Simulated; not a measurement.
# CsF6Co, r2SCAN +U: a self-consistent calculation at fixed positions

Program: an electronic-structure code (development build), plane waves with its own PAW datasets. The cell is a known structure type with other elements put in, at an estimated volume. It was generated, and needn't be a real material.

## Input

Lengths are in Å, energies in eV and positions fractional. Keys for the starting density, mixing and convergence are left out.

```yaml
crystal:
  lattice:
    - [3.83005687, 2.21128518, 2.6494587]
    - [-3.83005687, 2.21128518, 2.6494587]
    - [0.0, -4.42257136, 2.6494587]
  atoms:
    - { symbol: Cs, position: [0.0, 0.0, 0.0] }
    - { symbol: F, position: [0.208, 0.5809, 0.3068] }
    - { symbol: F, position: [0.3068, 0.208, 0.5809] }
    - { symbol: F, position: [0.5809, 0.3068, 0.208] }
    - { symbol: F, position: [0.792, 0.4191, 0.6932] }
    - { symbol: F, position: [0.6932, 0.792, 0.4191] }
    - { symbol: F, position: [0.4191, 0.6932, 0.792] }
    - { symbol: Co, position: [0.5, 0.5, 0.5], spin: 3.0 }
kpoints:
  mp_grid: { grid: [4, 4, 4], shift: [0.0, 0.0, 0.0] }
magnetization:
  spin_polarized: true
scf:
  occupations: { method: cold, width: 0.1192 }
hamiltonian:
  pseudopotentials: { kind: paw }
  xc: r2scan
  hubbard: { projectors: atomic, sites: [{ species: Co, l: d, u_eff: 3.74 }] }
basis:
  ecutwfc: 500
```

## Result

- Free energy: -15672.4058 eV per cell, -1959.0507 eV per atom (its zero depends on the PAW datasets)
- Energy extrapolated to zero smearing: -15672.4058 eV per cell
- Valence electrons: 68
- k-points at the start of the run: 36 (the crystal's symmetry wasn't imposed)
- Spin: collinear
- Total spin moment of the cell: about 2.0 μB

Electrons near each atom are the smooth valence density's integral over a sphere (radii in Å: Cs 1.40, F 0.96, Co 1.39). The spheres may overlap, only waves up to 11 Å⁻¹ are summed, and the values aren't ionic charges. The spin moments are the program's own, from other spheres that don't overlap.

| Atom | Electrons | Spin moment, μB |
|---|---|---|
| Cs 1 | 6.65 | -0.01 |
| F 2 | 6.64 | -0.04 |
| F 3 | 6.63 | 0.00 |
| F 4 | 6.63 | 0.00 |
| F 5 | 6.64 | -0.04 |
| F 6 | 6.63 | 0.00 |
| F 7 | 6.63 | 0.00 |
| Co 8 | 18.01 | 1.93 |

Eigenvalues of the Hubbard occupation matrices (spin up; spin down):

- Co 8 3d: 0.77 0.77 0.99 0.99 1.00; 0.27 0.29 0.54 0.58 1.00

Long-wave Fourier components of the smooth valence density, as its integral over the cell times exp(-iG·r), in electrons:

| h k l | d, Å | Re | Im |
|---|---|---|---|
| 0 0 1 | 5.093 | -21.2 | 0.00 |
| 0 1 0 | 5.093 | -21.2 | 0.00 |
| 1 0 0 | 5.093 | -21.2 | 0.00 |
| 0 1 -1 | 3.830 | 17.4 | 0.00 |
| 1 0 -1 | 3.830 | 17.5 | 0.00 |
| 1 -1 0 | 3.830 | 17.4 | 0.00 |
| 1 1 0 | 3.409 | 16.6 | 0.00 |
| 1 0 1 | 3.409 | 16.6 | 0.00 |
| 0 1 1 | 3.409 | 16.6 | 0.00 |
| 1 1 -1 | 3.061 | -14.6 | 0.00 |
| 1 -1 1 | 3.061 | -14.5 | 0.00 |
| 1 -1 -1 | 3.061 | -14.6 | 0.00 |
| 1 1 1 | 2.650 | 15.8 | 0.00 |
| 0 0 2 | 2.546 | 2.32 | 0.00 |

This state isn't known to be the ground state.
